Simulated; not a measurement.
# ONH3, PBE0: a self-consistent calculation at fixed positions

Program: an electronic-structure code (development build), plane waves with its own PAW datasets. The system is an isolated atom, molecule or cluster in a periodic box.

## Input

Lengths are in Å, energies in eV and positions fractional. Keys for the starting density, mixing and convergence are left out.

```yaml
crystal:
  lattice:
    - [10.490841, 0.0, 0.0]
    - [0.0, 11.289398, 0.0]
    - [0.0, 0.0, 10.49694]
  atoms:
    - { symbol: O, position: [0.478674384, 0.556688985, 0.476834786] }
    - { symbol: "N", position: [0.536609335, 0.454171886, 0.519071607] }
    - { symbol: H, position: [0.43953438, 0.591556131, 0.554477827] }
    - { symbol: H, position: [0.56046562, 0.411754995, 0.439279004] }
    - { symbol: H, position: [0.464242516, 0.408443869, 0.560720996] }
kpoints:
  mp_grid: { grid: [1, 1, 1], shift: [0, 0, 0] }
magnetization:
  spin_polarized: false
scf:
  occupations: { method: cold, width: 0.0123 }
hamiltonian:
  pseudopotentials: { kind: paw }
  xc: pbe0
basis:
  ecutwfc: 420
```

## Result

- Free energy: -997.1654 eV per cell, -199.4331 eV per atom (its zero depends on the PAW datasets)
- Valence electrons: 14
- k-points at the start of the run: 1
- Spin: not polarised

Electrons near each atom are the smooth valence density's integral over a sphere (radii in Å: O 0.95, N 1.02, H 0.66). The spheres may overlap, only waves up to 11 Å⁻¹ are summed, and the values aren't ionic charges.

| Atom | Electrons |
|---|---|
| O 1 | 5.99 |
| N 2 | 5.60 |
| H 3 | 0.99 |
| H 4 | 1.01 |
| H 5 | 0.99 |

Long-wave Fourier components of the smooth valence density, as its integral over the cell times exp(-iG·r), in electrons:

| h k l | d, Å | Re | Im |
|---|---|---|---|
| 0 1 0 | 11.289 | -12.6 | 0.25 |
| 0 0 1 | 10.497 | -13.3 | -0.03 |
| 1 0 0 | 10.491 | -13.2 | 0.26 |
| 0 1 1 | 7.687 | 12.4 | -0.24 |
| 0 1 -1 | 7.687 | 11.6 | -0.30 |
| 1 1 0 | 7.685 | 12.7 | -0.55 |
| 1 -1 0 | 7.685 | 11.1 | 0.02 |
| 1 0 1 | 7.420 | 12.4 | -0.18 |
| 1 0 -1 | 7.420 | 12.6 | -0.28 |
| 1 1 1 | 6.201 | -12.3 | 0.46 |
| 1 1 -1 | 6.201 | -11.8 | 0.63 |
| 1 -1 1 | 6.201 | -10.0 | -0.08 |
| 1 -1 -1 | 6.201 | -11.1 | -0.04 |
| 0 2 0 | 5.645 | 9.09 | -0.48 |

This state isn't known to be the ground state.
